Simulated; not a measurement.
# Sm6Ge10, PBE: a self-consistent calculation at fixed positions

Program: an electronic-structure code (development build), plane waves with its own PAW datasets. The cell is a slab in vacuum. It was generated, and needn't be a real material.

## Input

Lengths are in Å, energies in eV and positions fractional. Keys for the starting density, mixing and convergence are left out.

```yaml
crystal:
  lattice:
    - [7.763965, 0.0, 0.0]
    - [1.262239, 9.388353, 0.0]
    - [0.0, 0.0, 21.85892787]
  atoms:
    - { symbol: Sm, position: [0.805381, 0.88067, 0.55838233] }
    - { symbol: Sm, position: [0.509156, 0.498295, 0.38885713] }
    - { symbol: Sm, position: [0.446699, 0.135838, 0.45603301] }
    - { symbol: Sm, position: [0.353873, 0.715397, 0.5531226] }
    - { symbol: Sm, position: [0.97318, 0.656917, 0.39881969] }
    - { symbol: Sm, position: [0.879969, 0.238719, 0.4861242] }
    - { symbol: Ge, position: [0.83151, 0.95416, 0.42702801] }
    - { symbol: Ge, position: [0.298527, 0.406574, 0.5021416] }
    - { symbol: Ge, position: [0.134898, 0.002872, 0.55240795] }
    - { symbol: Ge, position: [0.269505, 0.833655, 0.41032751] }
    - { symbol: Ge, position: [0.66912, 0.559666, 0.50857821] }
    - { symbol: Ge, position: [0.606689, 0.21601, 0.56408615] }
    - { symbol: Ge, position: [0.477187, 0.007698, 0.59472949] }
    - { symbol: Ge, position: [0.580614, 0.811769, 0.44340115] }
    - { symbol: Ge, position: [0.97469, 0.524071, 0.52912254] }
    - { symbol: Ge, position: [0.883377, 0.133889, 0.61114287] }
kpoints:
  mp_grid: { grid: [3, 2, 1], shift: [0.5, 0.5, 0.0] }
magnetization:
  spin_polarized: false
scf:
  occupations: { method: cold, width: 0.035 }
  lower_state_search: "off"
hamiltonian:
  pseudopotentials: { kind: paw }
  xc: pbe
efield:
  axis: 3
  dipole_correction: true
basis:
  ecutwfc: 420
```

## Result

- Free energy: -92386.1259 eV per cell, -5774.1329 eV per atom (its zero depends on the PAW datasets)
- Energy extrapolated to zero smearing: -92386.1406 eV per cell
- Valence electrons: 236
- k-points at the start of the run: 3
- Spin: not polarised

Electrons near each atom are the smooth valence density's integral over a sphere (radii in Å: Sm 1.40, Ge 1.40). The spheres may overlap, only waves up to 11 Å⁻¹ are summed, and the values aren't ionic charges.

| Atom | Electrons |
|---|---|
| Sm 1 | 13.75 |
| Sm 2 | 13.66 |
| Sm 3 | 13.70 |
| Sm 4 | 13.68 |
| Sm 5 | 13.67 |
| Sm 6 | 13.75 |
| Ge 7 | 12.87 |
| Ge 8 | 12.76 |
| Ge 9 | 12.85 |
| Ge 10 | 12.72 |
| Ge 11 | 12.93 |
| Ge 12 | 13.08 |
| Ge 13 | 12.84 |
| Ge 14 | 12.96 |
| Ge 15 | 12.89 |
| Ge 16 | 12.95 |

Long-wave Fourier components of the smooth valence density, as its integral over the cell times exp(-iG·r), in electrons:

| h k l | d, Å | Re | Im |
|---|---|---|---|
| 0 0 1 | 21.859 | -212 | -2.54 |
| 0 0 2 | 10.930 | 149 | 1.56 |
| 0 1 0 | 9.388 | 22.2 | 14.0 |
| 0 1 1 | 8.626 | 0.21 | 7.28 |
| 0 1 -1 | 8.626 | -36.4 | -29.4 |
| 1 0 0 | 7.695 | -15.8 | 21.4 |
| 0 0 3 | 7.286 | -72.4 | 4.02 |
| 1 0 1 | 7.258 | 9.39 | -14.8 |
| 1 0 -1 | 7.258 | 18.8 | -23.2 |
| 0 1 2 | 7.122 | -21.0 | -23.0 |
| 0 1 -2 | 7.122 | 34.6 | 29.5 |
| 1 1 0 | 6.383 | 11.8 | 8.89 |
| 1 0 2 | 6.292 | -3.08 | 6.08 |
| 1 0 -2 | 6.292 | -15.9 | 19.3 |

This state isn't known to be the ground state.
